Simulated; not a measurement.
# Mo2Cd2O8, PBEsol: a self-consistent calculation at fixed positions

Program: an electronic-structure code (development build), plane waves with its own PAW datasets. The cell matches entry 1001800 of the Crystallography Open Database, at 0.973 times its volume per atom.

## Input

Lengths are in Å, energies in eV and positions fractional. Keys for the starting density, mixing and convergence are left out.

```yaml
crystal:
  lattice:
    - [-2.55473779, 2.55473779, 5.54748726]
    - [2.55473779, -2.55473779, 5.54748726]
    - [2.55473779, 2.55473779, -5.54748726]
  atoms:
    - { symbol: Mo, position: [0.375, 0.125, 0.25] }
    - { symbol: Mo, position: [0.625, 0.875, 0.75] }
    - { symbol: Cd, position: [0.875, 0.625, 0.25] }
    - { symbol: Cd, position: [0.125, 0.375, 0.75] }
    - { symbol: O, position: [0.1331, 0.2821, 0.331] }
    - { symbol: O, position: [0.7821, 0.9511, 0.149] }
    - { symbol: O, position: [0.4511, 0.8021, 0.169] }
    - { symbol: O, position: [0.3021, 0.6331, 0.351] }
    - { symbol: O, position: [0.8669, 0.7179, 0.669] }
    - { symbol: O, position: [0.2179, 0.0489, 0.851] }
    - { symbol: O, position: [0.5489, 0.1979, 0.831] }
    - { symbol: O, position: [0.6979, 0.3669, 0.649] }
kpoints:
  mp_grid: { grid: [4, 4, 5], shift: [0.5, 0.5, 0.0] }
magnetization:
  spin_polarized: true
scf:
  occupations: { method: fermi_dirac }
hamiltonian:
  pseudopotentials: { kind: paw }
  xc: pbesol
total_charge: -2
basis:
  ecutwfc: 420
```

## Result

- Free energy: -30624.6777 eV per cell, -2552.0565 eV per atom (its zero depends on the PAW datasets)
- Energy extrapolated to zero smearing: -30624.6146 eV per cell
- Valence electrons: 118
- k-points at the start of the run: 40
- Spin: collinear, with every site's spin moment under 0.01 μB

Electrons near each atom are the smooth valence density's integral over a sphere (radii in Å: Mo 1.40, Cd 1.40, O 0.95). The spheres may overlap, only waves up to 11 Å⁻¹ are summed, and the values aren't ionic charges.

| Atom | Electrons |
|---|---|
| Mo 1 | 15.13 |
| Mo 2 | 15.13 |
| Cd 3 | 18.79 |
| Cd 4 | 18.79 |
| O 5 | 5.83 |
| O 6 | 5.83 |
| O 7 | 5.83 |
| O 8 | 5.83 |
| O 9 | 5.83 |
| O 10 | 5.83 |
| O 11 | 5.83 |
| O 12 | 5.83 |

Long-wave Fourier components of the smooth valence density, as its integral over the cell times exp(-iG·r), in electrons:

| h k l | d, Å | Re | Im |
|---|---|---|---|
| 0 1 0 | 4.641 | -4.35 | 0.00 |
| 0 1 -1 | 4.641 | -4.35 | 0.00 |
| 1 0 0 | 4.641 | 4.35 | 0.00 |
| 1 0 -1 | 4.641 | -4.35 | 0.00 |
| 0 2 -1 | 3.027 | 43.1 | 0.00 |
| 1 1 0 | 3.027 | -43.1 | 0.00 |
| 1 1 -2 | 3.027 | 43.1 | 0.00 |
| 2 0 -1 | 3.027 | -43.1 | 0.00 |
| 1 2 -2 | 2.996 | -2.17 | 0.00 |
| 1 2 -1 | 2.996 | 2.17 | 0.00 |
| 2 1 -2 | 2.996 | 2.17 | 0.00 |
| 2 1 -1 | 2.996 | 2.17 | 0.00 |
| 2 2 -2 | 2.774 | -22.9 | 0.00 |
| 1 -1 1 | 2.555 | -14.4 | 0.00 |

This state isn't known to be the ground state.
